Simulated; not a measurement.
# MgO, PBE: a self-consistent calculation at fixed positions

Program: an electronic-structure code (development build), plane waves with its own PAW datasets. The system is an isolated atom, molecule or cluster in a periodic box.

## Input

Lengths are in Å, energies in eV and positions fractional. Keys for the starting density, mixing and convergence are left out.

```yaml
crystal:
  lattice:
    - [9.556704, 0.0, 0.0]
    - [0.0, 8.185947, 0.0]
    - [0.0, 0.0, 7.330998]
  atoms:
    - { symbol: Mg, position: [0.924935, 0.732258, 0.276144] }
    - { symbol: O, position: [0.859833, 0.73105, 0.998051] }
kpoints:
  mp_grid: { grid: [1, 1, 1], shift: [0.0, 0.0, 0.0] }
magnetization:
  spin_polarized: false
scf:
  occupations: { method: fermi_dirac }
  lower_state_search: "off"
hamiltonian:
  pseudopotentials: { kind: paw }
  xc: pbe
basis:
  ecutwfc: 420
```

## Result

- Free energy: -2486.5492 eV per cell, -1243.2746 eV per atom (its zero depends on the PAW datasets)
- Energy extrapolated to zero smearing: -2486.4406 eV per cell
- Valence electrons: 16
- k-points at the start of the run: 1
- Spin: not polarised

Electrons near each atom are the smooth valence density's integral over a sphere (radii in Å: Mg 1.40, O 0.95). The spheres may overlap, only waves up to 11 Å⁻¹ are summed, and the values aren't ionic charges.

| Atom | Electrons |
|---|---|
| Mg 1 | 8.66 |
| O 2 | 5.31 |

Long-wave Fourier components of the smooth valence density, as its integral over the cell times exp(-iG·r), in electrons:

| h k l | d, Å | Re | Im |
|---|---|---|---|
| 1 0 0 | 9.557 | 12.1 | 8.98 |
| 0 1 0 | 8.186 | -1.73 | 15.0 |
| 0 0 1 | 7.331 | 4.88 | -8.55 |
| 1 1 0 | 6.217 | -9.74 | 10.4 |
| 1 -1 0 | 6.217 | 7.14 | -12.3 |
| 1 0 1 | 5.817 | 6.40 | -3.36 |
| 1 0 -1 | 5.817 | -1.16 | 11.4 |
| 0 1 1 | 5.461 | 7.61 | 5.43 |
| 0 1 -1 | 5.461 | -8.70 | 3.61 |
| 2 0 0 | 4.778 | 3.75 | 12.1 |
| 1 1 1 | 4.742 | 2.62 | 6.37 |
| 1 1 -1 | 4.742 | -10.7 | -2.43 |
| 1 -1 1 | 4.742 | -4.03 | -5.69 |
| 1 -1 -1 | 4.742 | 10.9 | -0.04 |

This state isn't known to be the ground state.
